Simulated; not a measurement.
# O3Cu2Sr, r2SCAN +U: a self-consistent calculation at fixed positions

Program: an electronic-structure code (development build), plane waves with its own PAW datasets. The cell is strained, with displaced atoms. It was generated, and needn't be a real material.

## Input

Lengths are in Å, energies in eV and positions fractional. Keys for the starting density, mixing and convergence are left out.

```yaml
crystal:
  lattice:
    - [3.866475, -0.105456, -0.058437]
    - [2.088323, -6.05567, -0.022198]
    - [0.051916, 0.004241, -3.485134]
  atoms:
    - { symbol: O, position: [0.495704, 0.980236, 0.011941] }
    - { symbol: Cu, position: [0.308963, 0.330747, 0.023599], spin: 1.0 }
    - { symbol: Cu, position: [0.653255, 0.675231, 0.991291], spin: -1.0 }
    - { symbol: O, position: [0.172306, 0.650363, 0.014822] }
    - { symbol: O, position: [0.848346, 0.328395, 0.984663] }
    - { symbol: Sr, position: [0.011977, 0.986079, 0.528814] }
kpoints:
  mp_grid: { grid: [5, 3, 5], shift: [0.0, 0.5, 0.5] }
magnetization:
  spin_polarized: true
scf:
  occupations: { method: fermi_dirac }
hamiltonian:
  pseudopotentials: { kind: paw }
  xc: r2scan
  hubbard: { projectors: atomic, sites: [{ species: Cu, l: d, u_eff: 4.38 }] }
basis:
  ecutwfc: 500
```

## Result

- Free energy: -18522.5994 eV per cell, -3087.0999 eV per atom (its zero depends on the PAW datasets)
- Energy extrapolated to zero smearing: -18522.5797 eV per cell
- Valence electrons: 66
- k-points at the start of the run: 38
- Spin: collinear
- Total spin moment of the cell: about 0.4 μB

Electrons near each atom are the smooth valence density's integral over a sphere (radii in Å: O 0.95, Cu 1.40, Sr 1.40). The spheres may overlap, only waves up to 11 Å⁻¹ are summed, and the values aren't ionic charges. The spin moments are the program's own, from other spheres that don't overlap.

| Atom | Electrons | Spin moment, μB |
|---|---|---|
| O 1 | 5.72 | 0.01 |
| Cu 2 | 19.06 | 0.56 |
| Cu 3 | 19.19 | -0.34 |
| O 4 | 5.69 | 0.03 |
| O 5 | 5.70 | 0.09 |
| Sr 6 | 8.10 | 0.00 |

Long-wave Fourier components of the smooth valence density, as its integral over the cell times exp(-iG·r), in electrons:

| h k l | d, Å | Re | Im |
|---|---|---|---|
| 0 1 0 | 5.997 | -8.96 | 1.31 |
| 1 1 0 | 3.734 | -12.1 | -2.49 |
| 1 0 0 | 3.620 | -8.58 | -2.60 |
| 0 0 1 | 3.484 | 39.8 | -0.79 |
| 0 1 -1 | 3.017 | -16.4 | -0.98 |
| 0 1 1 | 3.008 | -20.1 | 1.45 |
| 0 2 0 | 2.998 | -11.0 | 2.02 |
| 1 2 0 | 2.854 | 19.4 | 0.91 |
| 1 -1 0 | 2.706 | 18.8 | 4.67 |
| 1 1 1 | 2.584 | -16.3 | -0.35 |
| 1 0 1 | 2.548 | -19.0 | -0.14 |
| 1 1 -1 | 2.512 | -21.4 | -4.08 |
| 1 0 -1 | 2.474 | -12.6 | -2.70 |
| 0 2 -1 | 2.277 | -18.0 | -0.44 |

This state isn't known to be the ground state.
